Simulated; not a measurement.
# CeSe2Rb, a composed functional: a self-consistent calculation at fixed positions

Program: an electronic-structure code (development build), plane waves with its own PAW datasets. The cell is a known structure type with other elements put in, at an estimated volume. It was generated, and needn't be a real material.

## Input

Lengths are in Å, energies in eV and positions fractional. Keys for the starting density, mixing and convergence are left out.

```yaml
crystal:
  lattice:
    - [2.15876752, 3.73909197, 0.0]
    - [-2.15876752, 3.73909197, 0.0]
    - [0.0, -2.49272831, 7.73985863]
  atoms:
    - { symbol: Ce, position: [0.5, 0.5, 0.5] }
    - { symbol: Se, position: [0.2334, 0.2334, 0.7002] }
    - { symbol: Se, position: [0.7666, 0.7666, 0.2998] }
    - { symbol: Rb, position: [0.0, 0.0, 0.0] }
kpoints:
  mp_grid: { grid: [5, 5, 3], shift: [0.0, 0.0, 0.5] }
magnetization:
  spin_polarized: false
scf:
  occupations: { method: fermi_dirac, width: 0.0487 }
  lower_state_search: "off"
hamiltonian:
  pseudopotentials: { kind: paw }
  xc:
    exchange: { pbe: { weight: 1.0, kappa: 0.986, mu: 0.2638 } }
    correlation: { pbe: { weight: 1.0, beta: 0.0501 } }
basis:
  ecutwfc: 420
```

## Result

- Free energy: -20940.4625 eV per cell, -5235.1156 eV per atom (its zero depends on the PAW datasets)
- Energy extrapolated to zero smearing: -20940.4034 eV per cell
- Valence electrons: 53
- k-points at the start of the run: 24
- Spin: not polarised

Electrons near each atom are the smooth valence density's integral over a sphere (radii in Å: Ce 1.40, Se 1.40, Rb 1.40). The spheres may overlap, only waves up to 11 Å⁻¹ are summed, and the values aren't ionic charges.

| Atom | Electrons |
|---|---|
| Ce 1 | 9.29 |
| Se 2 | 15.15 |
| Se 3 | 15.15 |
| Rb 4 | 7.46 |

Long-wave Fourier components of the smooth valence density, as its integral over the cell times exp(-iG·r), in electrons:

| h k l | d, Å | Re | Im |
|---|---|---|---|
| 0 0 1 | 7.740 | -11.7 | 0.00 |
| 0 0 2 | 3.870 | -8.59 | 0.00 |
| 0 1 0 | 3.692 | 1.72 | 0.00 |
| 1 0 0 | 3.692 | 1.72 | 0.00 |
| 1 1 -1 | 3.692 | 1.72 | 0.00 |
| 0 1 -1 | 3.559 | -12.8 | 0.00 |
| 1 0 -1 | 3.559 | -12.8 | 0.00 |
| 1 1 0 | 3.559 | -12.8 | 0.00 |
| 0 1 1 | 3.143 | 30.1 | 0.00 |
| 1 0 1 | 3.143 | 30.1 | 0.00 |
| 1 1 -2 | 3.143 | 30.1 | 0.00 |
| 0 1 -2 | 2.912 | 10.3 | 0.00 |
| 1 0 -2 | 2.912 | 10.3 | 0.00 |
| 1 1 1 | 2.912 | 10.3 | 0.00 |

This state isn't known to be the ground state.
